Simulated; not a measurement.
# W3Hf, a composed functional: a self-consistent calculation at fixed positions

Program: an electronic-structure code (development build), plane waves with its own PAW datasets. The cell is a known structure type with other elements put in, at an estimated volume. It was generated, and needn't be a real material.

## Input

Lengths are in Å, energies in eV and positions fractional. Keys for the starting density, mixing and convergence are left out.

```yaml
crystal:
  lattice:
    - [4.082984, 0.0, 0.0]
    - [0.0, 4.082984, 0.0]
    - [0.0, 0.0, 4.082984]
  atoms:
    - { symbol: W, position: [0.0, 0.5, 0.5] }
    - { symbol: W, position: [0.5, 0.0, 0.5] }
    - { symbol: W, position: [0.5, 0.5, 0.0] }
    - { symbol: Hf, position: [0.0, 0.0, 0.0] }
kpoints:
  mp_grid: { grid: [5, 5, 5], shift: [0.5, 0.5, 0.5] }
magnetization:
  spin_polarized: false
scf:
  occupations: { method: fermi_dirac }
  lower_state_search: "off"
hamiltonian:
  pseudopotentials: { kind: paw }
  xc: { exchange: r2scan, correlation: pbesol }
basis:
  ecutwfc: 500
```

## Result

- Free energy: -46971.6203 eV per cell, -11742.9051 eV per atom (its zero depends on the PAW datasets)
- Energy extrapolated to zero smearing: -46971.5433 eV per cell
- Valence electrons: 68
- k-points at the start of the run: 10
- Spin: not polarised

Electrons near each atom are the smooth valence density's integral over a sphere (radii in Å: W 1.40, Hf 1.40). The spheres may overlap, only waves up to 11 Å⁻¹ are summed, and the values aren't ionic charges.

| Atom | Electrons |
|---|---|
| W 1 | 12.53 |
| W 2 | 12.53 |
| W 3 | 12.53 |
| Hf 4 | 24.35 |

Long-wave Fourier components of the smooth valence density, as its integral over the cell times exp(-iG·r), in electrons:

| h k l | d, Å | Re | Im |
|---|---|---|---|
| 0 0 1 | 4.083 | 10.9 | 0.00 |
| 0 1 0 | 4.083 | 10.9 | 0.00 |
| 1 0 0 | 4.083 | 10.9 | 0.00 |
| 0 1 1 | 2.887 | 9.97 | 0.00 |
| 0 1 -1 | 2.887 | 9.97 | 0.00 |
| 1 0 1 | 2.887 | 9.97 | 0.00 |
| 1 0 -1 | 2.887 | 9.97 | 0.00 |
| 1 1 0 | 2.887 | 9.97 | 0.00 |
| 1 -1 0 | 2.887 | 9.97 | 0.00 |
| 1 1 1 | 2.357 | 30.1 | 0.00 |
| 1 1 -1 | 2.357 | 30.1 | 0.00 |
| 1 -1 1 | 2.357 | 30.1 | 0.00 |
| 1 -1 -1 | 2.357 | 30.1 | 0.00 |
| 0 0 2 | 2.042 | 24.4 | 0.00 |

This state isn't known to be the ground state.
